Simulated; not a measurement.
# Cs2Br2Mn2Se6, a composed functional: a self-consistent calculation at fixed positions

Program: an electronic-structure code (development build), plane waves with its own PAW datasets. The cell is a known structure type with other elements put in, then strained and with its atoms displaced. It was generated, and needn't be a real material.

## Input

Lengths are in Å, energies in eV and positions fractional. Keys for the starting density, mixing and convergence are left out.

```yaml
crystal:
  lattice:
    - [4.30812, -0.033113, 0.008808]
    - [2.215669, -7.960419, -0.079305]
    - [-0.023163, -0.118311, -11.285519]
  atoms:
    - { symbol: Cs, position: [0.784435, 0.506452, 0.753033] }
    - { symbol: Cs, position: [0.257277, 0.466973, 0.262082] }
    - { symbol: Br, position: [0.944999, 0.982944, 0.003122] }
    - { symbol: Br, position: [0.997782, 0.997756, 0.503661] }
    - { symbol: Mn, position: [0.495168, 0.081787, 0.755727] }
    - { symbol: Mn, position: [0.502286, 0.926653, 0.244529] }
    - { symbol: Se, position: [0.371293, 0.241065, 0.920539] }
    - { symbol: Se, position: [0.625407, 0.755772, 0.446328] }
    - { symbol: Se, position: [0.635584, 0.772499, 0.029675] }
    - { symbol: Se, position: [0.398748, 0.225048, 0.538784] }
    - { symbol: Se, position: [0.041518, 0.886444, 0.745391] }
    - { symbol: Se, position: [0.964775, 0.081528, 0.235366] }
kpoints:
  mp_grid: { grid: [4, 3, 2], shift: [0.5, 0.0, 0.0] }
magnetization:
  spin_polarized: false
scf:
  occupations: { method: fermi_dirac, width: 0.0217 }
  lower_state_search: "off"
hamiltonian:
  pseudopotentials: { kind: paw }
  xc: { exchange: r2scan, correlation: pbe }
basis:
  ecutwfc: 500
```

## Result

- Free energy: -57625.0160 eV per cell, -4802.0847 eV per atom (its zero depends on the PAW datasets)
- Energy extrapolated to zero smearing: -57625.0077 eV per cell
- Valence electrons: 158
- k-points at the start of the run: 12
- Spin: not polarised

Electrons near each atom are the smooth valence density's integral over a sphere (radii in Å: Cs 1.40, Br 1.40, Mn 1.40, Se 1.40). The spheres may overlap, only waves up to 11 Å⁻¹ are summed, and the values aren't ionic charges.

| Atom | Electrons |
|---|---|
| Cs 1 | 6.70 |
| Cs 2 | 6.70 |
| Br 3 | 6.00 |
| Br 4 | 5.90 |
| Mn 5 | 14.16 |
| Mn 6 | 14.11 |
| Se 7 | 15.04 |
| Se 8 | 14.83 |
| Se 9 | 14.86 |
| Se 10 | 14.82 |
| Se 11 | 14.92 |
| Se 12 | 15.03 |

Long-wave Fourier components of the smooth valence density, as its integral over the cell times exp(-iG·r), in electrons:

| h k l | d, Å | Re | Im |
|---|---|---|---|
| 0 0 1 | 11.284 | 0.68 | 3.33 |
| 0 1 0 | 7.942 | 52.7 | 1.39 |
| 0 1 1 | 6.560 | 14.6 | -0.58 |
| 0 1 -1 | 6.431 | -10.4 | 2.96 |
| 0 0 2 | 5.642 | -11.7 | 6.49 |
| 0 1 2 | 4.646 | -17.4 | -1.29 |
| 0 1 -2 | 4.554 | -21.2 | 8.32 |
| 1 1 0 | 4.174 | -30.8 | 6.02 |
| 1 0 0 | 4.141 | -26.7 | 2.46 |
| 0 2 0 | 3.971 | -11.0 | 2.61 |
| 1 1 1 | 3.916 | -22.8 | -1.96 |
| 1 1 -1 | 3.913 | 19.2 | 3.34 |
| 1 0 -1 | 3.900 | -6.26 | 3.21 |
| 1 0 1 | 3.876 | 10.7 | 1.10 |

This state isn't known to be the ground state.
